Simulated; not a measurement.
# As4Sc4, r2SCAN: a self-consistent calculation at fixed positions

Program: an electronic-structure code (development build), plane waves with its own PAW datasets. The cell is a known structure type with other elements put in, at an estimated volume. It was generated, and needn't be a real material.

## Input

Lengths are in Å, energies in eV and positions fractional. Keys for the starting density, mixing and convergence are left out.

```yaml
crystal:
  lattice:
    - [1.912141, 3.311923, 0.0]
    - [-1.912141, 3.311923, 0.0]
    - [0.0, 0.0, 12.887309]
  atoms:
    - { symbol: As, position: [0.0, 0.0, 0.0] }
    - { symbol: As, position: [0.0, 0.0, 0.5] }
    - { symbol: As, position: [0.3333, 0.3334, 0.75] }
    - { symbol: As, position: [0.6666, 0.6667, 0.25] }
    - { symbol: Sc, position: [0.3333, 0.3334, 0.125] }
    - { symbol: Sc, position: [0.6666, 0.6667, 0.625] }
    - { symbol: Sc, position: [0.3333, 0.3334, 0.375] }
    - { symbol: Sc, position: [0.6667, 0.6667, 0.875] }
kpoints:
  mp_grid: { grid: [5, 5, 2], shift: [0.0, 0.0, 0.0] }
magnetization:
  spin_polarized: false
scf:
  occupations: { method: fermi_dirac }
  lower_state_search: "off"
hamiltonian:
  pseudopotentials: { kind: paw }
  xc: r2scan
basis:
  ecutwfc: 500
```

## Result

- Free energy: -28033.0854 eV per cell, -3504.1357 eV per atom (its zero depends on the PAW datasets)
- Energy extrapolated to zero smearing: -28033.0651 eV per cell
- Valence electrons: 104
- k-points at the start of the run: 26
- Spin: not polarised

Electrons near each atom are the smooth valence density's integral over a sphere (radii in Å: As 1.40, Sc 1.40). The spheres may overlap, only waves up to 11 Å⁻¹ are summed, and the values aren't ionic charges.

| Atom | Electrons |
|---|---|
| As 1 | 14.36 |
| As 2 | 14.36 |
| As 3 | 14.35 |
| As 4 | 14.35 |
| Sc 5 | 9.54 |
| Sc 6 | 9.54 |
| Sc 7 | 9.54 |
| Sc 8 | 9.54 |

Long-wave Fourier components of the smooth valence density, as the integral over the cell of the density times exp(-iG·r), in electrons:

| h k l | d, Å | Re | Im |
|---|---|---|---|
| 0 0 2 | 6.444 | -0.02 | 0.00 |
| 0 1 0 | 3.312 | -2.81 | 0.01 |
| 1 0 0 | 3.312 | -2.80 | -0.01 |
| 1 1 0 | 3.312 | -2.79 | 0.00 |
| 0 0 4 | 3.222 | 16.1 | 0.00 |
| 0 1 1 | 3.208 | 2.10 | 0.00 |
| 0 1 -1 | 3.208 | -2.10 | 0.00 |
| 1 0 1 | 3.208 | 2.10 | 0.00 |
| 1 0 -1 | 3.208 | -2.10 | 0.00 |
| 1 1 1 | 3.208 | -2.11 | 0.00 |
| 1 1 -1 | 3.208 | 2.10 | 0.00 |
| 0 1 2 | 2.946 | 30.0 | 0.00 |
| 0 1 -2 | 2.946 | 30.0 | 0.00 |
| 1 0 2 | 2.946 | 30.0 | 0.01 |

This state isn't known to be the ground state.
